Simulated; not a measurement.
# Sc4Fe8, a composed functional: a self-consistent calculation at fixed positions

Program: an electronic-structure code (development build), plane waves with its own PAW datasets. The cell is a known structure type with other elements put in, then strained and with its atoms displaced. It was generated, and needn't be a real material.

## Input

Lengths are in Å, energies in eV and positions fractional. Keys for the starting density, mixing and convergence are left out.

```yaml
crystal:
  lattice:
    - [2.582968, 4.530108, -0.034275]
    - [-2.353038, 4.397357, -0.172081]
    - [0.224608, -0.194185, 8.00707]
  atoms:
    - { symbol: Sc, position: [0.353097, 0.336681, 0.066456] }
    - { symbol: Sc, position: [0.712283, 0.720915, 0.59038] }
    - { symbol: Sc, position: [0.30253, 0.366136, 0.431727] }
    - { symbol: Sc, position: [0.685975, 0.69868, 0.973872] }
    - { symbol: Fe, position: [0.775648, 0.888592, 0.248436] }
    - { symbol: Fe, position: [0.204702, 0.583764, 0.765397] }
    - { symbol: Fe, position: [0.397265, 0.795998, 0.270793] }
    - { symbol: Fe, position: [0.181145, 0.143734, 0.729958] }
    - { symbol: Fe, position: [0.865261, 0.313628, 0.228936] }
    - { symbol: Fe, position: [0.703465, 0.14259, 0.781615] }
    - { symbol: Fe, position: [0.060972, 0.954933, 0.013444] }
    - { symbol: Fe, position: [0.003065, 0.968339, 0.518356] }
kpoints:
  mp_grid: { grid: [4, 4, 3], shift: [0.5, 0.5, 0.0] }
magnetization:
  spin_polarized: false
scf:
  occupations: { method: fermi_dirac }
  lower_state_search: "off"
hamiltonian:
  pseudopotentials: { kind: paw }
  xc: { exchange: pbe, correlation: none }
basis:
  ecutwfc: 420
```

## Result

- Free energy: -44025.6233 eV per cell, -3668.8019 eV per atom (its zero depends on the PAW datasets)
- Energy extrapolated to zero smearing: -44025.2765 eV per cell
- Valence electrons: 172
- k-points at the start of the run: 24
- Spin: not polarised

Electrons near each atom are the smooth valence density's integral over a sphere (radii in Å: Sc 1.40, Fe 1.40). The spheres may overlap, only waves up to 11 Å⁻¹ are summed, and the values aren't ionic charges.

| Atom | Electrons |
|---|---|
| Sc 1 | 9.80 |
| Sc 2 | 9.81 |
| Sc 3 | 9.72 |
| Sc 4 | 9.80 |
| Fe 5 | 16.02 |
| Fe 6 | 15.96 |
| Fe 7 | 15.92 |
| Fe 8 | 15.91 |
| Fe 9 | 15.94 |
| Fe 10 | 15.92 |
| Fe 11 | 15.97 |
| Fe 12 | 15.88 |

Long-wave Fourier components of the smooth valence density, as the integral over the cell of the density times exp(-iG·r), in electrons:

| h k l | d, Å | Re | Im |
|---|---|---|---|
| 0 0 1 | 7.990 | 4.27 | -0.96 |
| 1 1 0 | 4.455 | 14.4 | 6.16 |
| 1 0 0 | 4.413 | 19.2 | -1.04 |
| 0 1 0 | 4.214 | 26.3 | 4.00 |
| 0 0 2 | 3.995 | -29.4 | -5.69 |
| 1 1 -1 | 3.976 | 20.3 | -0.09 |
| 1 0 1 | 3.909 | 12.7 | 9.28 |
| 0 1 -1 | 3.845 | -14.1 | -1.32 |
| 1 0 -1 | 3.820 | -18.4 | -4.69 |
| 1 1 1 | 3.812 | -12.4 | -1.15 |
| 0 1 1 | 3.620 | 10.0 | -2.90 |
| 1 1 -2 | 3.050 | 14.1 | 1.39 |
| 0 1 -2 | 3.011 | 4.03 | 14.5 |
| 1 0 2 | 3.003 | 13.0 | -14.7 |

This state isn't known to be the ground state. Spin polarisation was switched off, and a magnetic state may lie much lower.
